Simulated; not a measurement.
# NdSi6, PBE: a self-consistent calculation at fixed positions

Program: an electronic-structure code (development build), plane waves with its own PAW datasets. The cell is a known structure type with other elements put in, at an estimated volume. It was generated, and needn't be a real material.

## Input

Lengths are in Å, energies in eV and positions fractional. Keys for the starting density, mixing and convergence are left out.

```yaml
crystal:
  lattice:
    - [4.92304696, 0.0, 0.0]
    - [0.0, 4.92304696, 0.0]
    - [0.0, 0.0, 4.92304696]
  atoms:
    - { symbol: Nd, position: [0.0, 0.0, 0.0], spin: 3.0 }
    - { symbol: Si, position: [0.5, 0.5, 0.207] }
    - { symbol: Si, position: [0.5, 0.5, 0.793] }
    - { symbol: Si, position: [0.207, 0.5, 0.5] }
    - { symbol: Si, position: [0.793, 0.5, 0.5] }
    - { symbol: Si, position: [0.5, 0.207, 0.5] }
    - { symbol: Si, position: [0.5, 0.793, 0.5] }
kpoints:
  mp_grid: { grid: [4, 4, 4], shift: [0.5, 0.5, 0.5] }
magnetization:
  spin_polarized: true
scf:
  occupations: { method: fermi_dirac }
hamiltonian:
  pseudopotentials: { kind: paw }
  xc: pbe
basis:
  ecutwfc: 420
```

## Result

- Free energy: -11131.3460 eV per cell, -1590.1923 eV per atom (its zero depends on the PAW datasets)
- Energy extrapolated to zero smearing: -11131.2546 eV per cell
- Valence electrons: 38
- k-points at the start of the run: 32 (the crystal's symmetry wasn't imposed)
- Spin: collinear
- Total spin moment of the cell: about 3.6 μB

Electrons near each atom are the smooth valence density's integral over a sphere (radii in Å: Nd 1.40, Si 1.40). The spheres may overlap, only waves up to 11 Å⁻¹ are summed, and the values aren't ionic charges. The spin moments are the program's own, from other spheres that don't overlap.

| Atom | Electrons | Spin moment, μB |
|---|---|---|
| Nd 1 | 11.48 | 3.57 |
| Si 2 | 5.05 | -0.01 |
| Si 3 | 5.05 | -0.01 |
| Si 4 | 5.05 | -0.01 |
| Si 5 | 5.05 | -0.01 |
| Si 6 | 5.05 | -0.01 |
| Si 7 | 5.05 | -0.01 |

Long-wave Fourier components of the smooth valence density, as its integral over the cell times exp(-iG·r), in electrons:

| h k l | d, Å | Re | Im |
|---|---|---|---|
| 0 0 1 | 4.923 | 1.20 | 0.00 |
| 0 1 0 | 4.923 | 1.20 | 0.00 |
| 1 0 0 | 4.923 | 1.20 | 0.00 |
| 0 1 1 | 3.481 | 9.34 | 0.00 |
| 0 1 -1 | 3.481 | 9.34 | 0.00 |
| 1 0 1 | 3.481 | 9.34 | 0.00 |
| 1 0 -1 | 3.481 | 9.34 | 0.00 |
| 1 1 0 | 3.481 | 9.34 | 0.00 |
| 1 -1 0 | 3.481 | 9.34 | 0.00 |
| 1 1 1 | 2.842 | 7.51 | 0.00 |
| 1 1 -1 | 2.842 | 7.51 | 0.00 |
| 1 -1 1 | 2.842 | 7.51 | 0.00 |
| 1 -1 -1 | 2.842 | 7.51 | 0.00 |
| 0 0 2 | 2.462 | 6.56 | 0.00 |

This state isn't known to be the ground state. An open f shell has many self-consistent states, and a run often ends in a higher one.
